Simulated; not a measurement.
# Nb3Pd2, PBE +U with spin-orbit coupling: a self-consistent calculation at fixed positions

Program: an electronic-structure code (development build), plane waves with its own PAW datasets. The cell is a known structure type with other elements put in, then strained and with its atoms displaced. It was generated, and needn't be a real material.

## Input

Lengths are in Å, energies in eV and positions fractional. Keys for the starting density, mixing and convergence are left out.

```yaml
crystal:
  lattice:
    - [0.047718, 3.249424, 0.054569]
    - [3.286793, 0.047718, 0.029568]
    - [1.60086, 1.526033, -7.299535]
  atoms:
    - { symbol: Nb, position: [0.414419, 0.403119, 0.199113], spin: 1, spin_axis: [0.20989, 0.20008, -0.95704] }
    - { symbol: Nb, position: [0.554736, 0.595471, 0.78347], spin: 1, spin_axis: [0.20989, 0.20008, -0.95704] }
    - { symbol: Pd, position: [0.215372, 0.227412, 0.597373], spin: 1, spin_axis: [0.20989, 0.20008, -0.95704] }
    - { symbol: Pd, position: [0.781664, 0.839279, 0.390861], spin: 1, spin_axis: [0.20989, 0.20008, -0.95704] }
    - { symbol: Nb, position: [0.019623, 0.015202, 0.999655], spin: 1, spin_axis: [0.20989, 0.20008, -0.95704] }
kpoints:
  mp_grid: { grid: [6, 6, 3], shift: [0.5, 0.0, 0.0] }
magnetization:
  noncollinear: true
  spin_orbit: true
scf:
  occupations: { method: fermi_dirac }
hamiltonian:
  pseudopotentials: { kind: paw_fr }
  xc: pbe
  hubbard:
    projectors: all-electron-ortho-atomic
    sites: [{ species: Nb, l: d, u_eff: 2.92 }]
basis:
  ecutwfc: 420
```

## Result

- Free energy: -27599.4567 eV per cell, -5519.8913 eV per atom (its zero depends on the PAW datasets)
- Energy extrapolated to zero smearing: -27599.3963 eV per cell
- Valence electrons: 75
- k-points at the start of the run: 108
- Spin: spinor wavefunctions, with every site's spin moment under 0.01 μB

Electrons near each atom are the smooth valence density's integral over a sphere (radii in Å: Nb 1.40, Pd 1.40). The spheres may overlap, only waves up to 11 Å⁻¹ are summed, and the values aren't ionic charges.

| Atom | Electrons |
|---|---|
| Nb 1 | 11.62 |
| Nb 2 | 11.60 |
| Pd 3 | 17.62 |
| Pd 4 | 17.59 |
| Nb 5 | 11.80 |

Eigenvalues of the Hubbard occupation matrices (spin and orbital together):

- Nb 1 4d: 0.36 0.36 0.42 0.42 0.44 0.44 0.47 0.47 0.52 0.52
- Nb 2 4d: 0.35 0.35 0.41 0.41 0.45 0.45 0.48 0.48 0.50 0.50
- Nb 5 4d: 0.36 0.36 0.37 0.37 0.48 0.48 0.51 0.51 0.56 0.56

Long-wave Fourier components of the smooth valence density, as its integral over the cell times exp(-iG·r), in electrons:

| h k l | d, Å | Re | Im |
|---|---|---|---|
| 0 0 1 | 7.338 | -8.90 | -0.63 |
| 0 0 2 | 3.669 | 1.39 | -0.99 |
| 0 1 0 | 3.218 | 3.56 | -2.53 |
| 0 1 1 | 3.194 | 3.26 | -2.59 |
| 1 0 0 | 3.193 | -0.78 | -2.15 |
| 1 0 1 | 3.148 | 8.31 | -1.83 |
| 0 1 -1 | 2.749 | -7.52 | 3.63 |
| 1 0 -1 | 2.748 | -8.17 | -0.27 |
| 0 1 2 | 2.706 | -6.16 | 2.37 |
| 1 0 2 | 2.665 | -6.23 | -0.91 |
| 0 0 3 | 2.446 | 5.01 | -0.40 |
| 1 1 1 | 2.343 | 32.0 | -2.55 |
| 1 -1 0 | 2.277 | 30.8 | 4.50 |
| 1 1 0 | 2.256 | -5.37 | 2.42 |

This state isn't known to be the ground state.
